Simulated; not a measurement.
# K2Au2S2, r2SCAN: a self-consistent calculation at fixed positions

Program: an electronic-structure code (development build), plane waves with its own PAW datasets. The cell is a known structure type with other elements put in, at an estimated volume, with no exact symmetry. It was generated, and needn't be a real material.

## Input

Lengths are in Å, energies in eV and positions fractional. Keys for the starting density, mixing and convergence are left out.

```yaml
crystal:
  lattice:
    - [3.07012422, 3.66034375, -0.04756064]
    - [3.34258497, -3.87914486, -0.0472528]
    - [0.09806258, 0.00025603, -6.38677396]
  atoms:
    - { symbol: K, position: [0.411812, 0.663232, 0.719918] }
    - { symbol: K, position: [0.617136, 0.341529, 0.248569] }
    - { symbol: Au, position: [0.983645, 0.978666, 0.011425] }
    - { symbol: Au, position: [0.017722, 0.007372, 0.518382] }
    - { symbol: S, position: [0.816631, 0.224451, 0.76542] }
    - { symbol: S, position: [0.207541, 0.824204, 0.260033] }
kpoints:
  mp_grid: { grid: [4, 4, 3], shift: [0.5, 0.5, 0.5] }
magnetization:
  spin_polarized: false
scf:
  occupations: { method: fermi_dirac }
  lower_state_search: "off"
hamiltonian:
  pseudopotentials: { kind: paw }
  xc: r2scan
basis:
  ecutwfc: 500
```

## Result

- Free energy: -31228.0888 eV per cell, -5204.6815 eV per atom (its zero depends on the PAW datasets)
- Energy extrapolated to zero smearing: -31228.0888 eV per cell
- Valence electrons: 68
- k-points at the start of the run: 24
- Spin: not polarised

Electrons near each atom are the smooth valence density's integral over a sphere (radii in Å: K 1.40, Au 1.40, S 1.32). The spheres may overlap, only waves up to 11 Å⁻¹ are summed, and the values aren't ionic charges.

| Atom | Electrons |
|---|---|
| K 1 | 7.85 |
| K 2 | 7.85 |
| Au 3 | 18.22 |
| Au 4 | 18.21 |
| S 5 | 5.64 |
| S 6 | 5.83 |

Long-wave Fourier components of the smooth valence density, as the integral over the cell of the density times exp(-iG·r), in electrons:

| h k l | d, Å | Re | Im |
|---|---|---|---|
| 0 0 1 | 6.385 | -1.12 | 0.60 |
| 0 1 0 | 5.053 | 26.9 | 1.06 |
| 1 0 0 | 4.714 | 22.9 | 0.63 |
| 0 1 1 | 4.007 | -2.51 | 0.66 |
| 0 1 -1 | 3.919 | 3.48 | 1.20 |
| 1 0 1 | 3.835 | 1.66 | 4.74 |
| 1 -1 0 | 3.763 | 20.7 | -1.71 |
| 1 0 -1 | 3.751 | 0.41 | 3.59 |
| 1 -1 1 | 3.244 | -14.1 | 0.70 |
| 1 -1 -1 | 3.239 | 14.0 | -1.44 |
| 1 1 0 | 3.199 | 39.5 | -1.35 |
| 0 0 2 | 3.192 | 8.06 | -5.72 |
| 1 1 1 | 2.895 | 3.08 | 4.79 |
| 1 1 -1 | 2.826 | -4.68 | 4.68 |

This state isn't known to be the ground state.
